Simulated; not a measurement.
# Li2Cu2O4, r2SCAN: a self-consistent calculation at fixed positions

Program: an electronic-structure code (development build), plane waves with its own PAW datasets. The cell is a known structure type with other elements put in, at an estimated volume. It was generated, and needn't be a real material.

## Input

Lengths are in Å, energies in eV and positions fractional. Keys for the starting density, mixing and convergence are left out.

```yaml
crystal:
  lattice:
    - [3.54953501, 3.54953501, 0.0]
    - [0.0, 3.54953501, 2.92470031]
    - [3.54953501, 0.0, 2.92470031]
  atoms:
    - { symbol: Li, position: [0.25, 0.25, 0.25] }
    - { symbol: Li, position: [0.75, 0.75, 0.75] }
    - { symbol: Cu, position: [0.0, 0.0, 0.0], spin: 1.0 }
    - { symbol: Cu, position: [0.5, 0.5, 0.5], spin: 1.0 }
    - { symbol: O, position: [0.25, 0.25, 0.75] }
    - { symbol: O, position: [0.75, 0.75, 0.25] }
    - { symbol: O, position: [0.25, 0.75, 0.25] }
    - { symbol: O, position: [0.75, 0.25, 0.75] }
kpoints:
  mp_grid: { grid: [5, 5, 5], shift: [0.0, 0.0, 0.0] }
magnetization:
  spin_polarized: true
scf:
  occupations: { method: gaussian, width: 0.0874 }
hamiltonian:
  pseudopotentials: { kind: paw }
  xc: r2scan
basis:
  ecutwfc: 500
```

## Result

- Free energy: -15944.1219 eV per cell, -1993.0152 eV per atom (its zero depends on the PAW datasets)
- Energy extrapolated to zero smearing: -15944.1168 eV per cell
- Valence electrons: 68
- k-points at the start of the run: 18
- Spin: collinear
- Total spin moment of the cell: about 0.7 μB

Electrons near each atom are the smooth valence density's integral over a sphere (radii in Å: Li 1.40, Cu 1.40, O 0.95). The spheres may overlap, only waves up to 11 Å⁻¹ are summed, and the values aren't ionic charges. The spin moments are the program's own, from other spheres that don't overlap.

| Atom | Electrons | Spin moment, μB |
|---|---|---|
| Li 1 | 2.92 | 0.00 |
| Li 2 | 2.92 | 0.00 |
| Cu 3 | 20.33 | 0.05 |
| Cu 4 | 20.33 | 0.05 |
| O 5 | 5.75 | 0.14 |
| O 6 | 5.75 | 0.14 |
| O 7 | 5.75 | 0.14 |
| O 8 | 5.75 | 0.14 |

Long-wave Fourier components of the smooth valence density, as its integral over the cell times exp(-iG·r), in electrons:

| h k l | d, Å | Re | Im |
|---|---|---|---|
| 1 1 0 | 3.550 | 26.5 | 0.00 |
| 1 0 1 | 3.550 | 26.5 | 0.00 |
| 0 1 1 | 2.925 | 42.3 | 0.00 |
| 0 1 -1 | 2.510 | 14.0 | 0.00 |
| 2 1 1 | 2.510 | 14.0 | 0.00 |
| 1 2 1 | 2.257 | 27.8 | 0.00 |
| 1 -1 0 | 2.257 | 27.8 | 0.00 |
| 1 0 -1 | 2.257 | 27.8 | 0.00 |
| 1 1 2 | 2.257 | 27.8 | 0.00 |
| 0 2 0 | 1.905 | 7.74 | 0.00 |
| 2 0 0 | 1.905 | 7.74 | 0.00 |
| 2 2 2 | 1.905 | 7.74 | 0.00 |
| 0 0 2 | 1.905 | 7.74 | 0.00 |
| 2 2 0 | 1.775 | 33.5 | 0.00 |

This state isn't known to be the ground state.
